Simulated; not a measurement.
# P2Ag2Sr2, PBE: a self-consistent calculation at fixed positions

Program: an electronic-structure code (development build), plane waves with its own PAW datasets. The cell is a known structure type with other elements put in, then strained and with its atoms displaced. It was generated, and needn't be a real material.

## Input

Lengths are in Å, energies in eV and positions fractional. Keys for the starting density, mixing and convergence are left out.

```yaml
crystal:
  lattice:
    - [4.415975, -0.033773, -0.130096]
    - [-2.237236, 3.874755, 0.062944]
    - [-0.250885, -0.004685, 8.563361]
  atoms:
    - { symbol: P, position: [0.286122, 0.611724, 0.238148] }
    - { symbol: P, position: [0.656576, 0.325779, 0.755659] }
    - { symbol: Ag, position: [0.342737, 0.663172, 0.752643] }
    - { symbol: Ag, position: [0.676865, 0.327116, 0.257871] }
    - { symbol: Sr, position: [0.979623, 0.010485, 0.005891] }
    - { symbol: Sr, position: [0.019264, 0.022079, 0.481557] }
kpoints:
  mp_grid: { grid: [5, 5, 2], shift: [0.0, 0.5, 0.5] }
magnetization:
  spin_polarized: false
scf:
  occupations: { method: fermi_dirac }
  lower_state_search: "off"
hamiltonian:
  pseudopotentials: { kind: paw }
  xc: pbe
basis:
  ecutwfc: 420
```

## Result

- Free energy: -23785.1803 eV per cell, -3964.1967 eV per atom (its zero depends on the PAW datasets)
- Energy extrapolated to zero smearing: -23785.1747 eV per cell
- Valence electrons: 68
- k-points at the start of the run: 25
- Spin: not polarised

Electrons near each atom are the smooth valence density's integral over a sphere (radii in Å: P 1.39, Ag 1.40, Sr 1.40). The spheres may overlap, only waves up to 11 Å⁻¹ are summed, and the values aren't ionic charges.

| Atom | Electrons |
|---|---|
| P 1 | 4.57 |
| P 2 | 4.45 |
| Ag 3 | 18.16 |
| Ag 4 | 18.23 |
| Sr 5 | 8.03 |
| Sr 6 | 8.02 |

Long-wave Fourier components of the smooth valence density, as the integral over the cell of the density times exp(-iG·r), in electrons:

| h k l | d, Å | Re | Im |
|---|---|---|---|
| 0 0 1 | 8.552 | -0.03 | -1.27 |
| 0 0 2 | 4.276 | -24.2 | 2.81 |
| 0 1 0 | 3.857 | -6.08 | -2.35 |
| 1 -1 0 | 3.854 | -5.78 | 2.71 |
| 1 0 0 | 3.804 | -4.97 | 0.51 |
| 1 -1 -1 | 3.582 | 19.7 | 0.55 |
| 1 0 -1 | 3.544 | -19.6 | 3.61 |
| 0 1 -1 | 3.519 | 20.7 | 2.07 |
| 0 1 1 | 3.514 | -20.5 | 0.43 |
| 1 -1 1 | 3.449 | -19.3 | 3.10 |
| 1 0 1 | 3.411 | 19.6 | -2.65 |
| 1 -1 -2 | 2.938 | 22.0 | -0.18 |
| 1 0 -2 | 2.918 | 23.2 | -0.34 |
| 0 1 -2 | 2.867 | 21.4 | -0.19 |

This state isn't known to be the ground state.
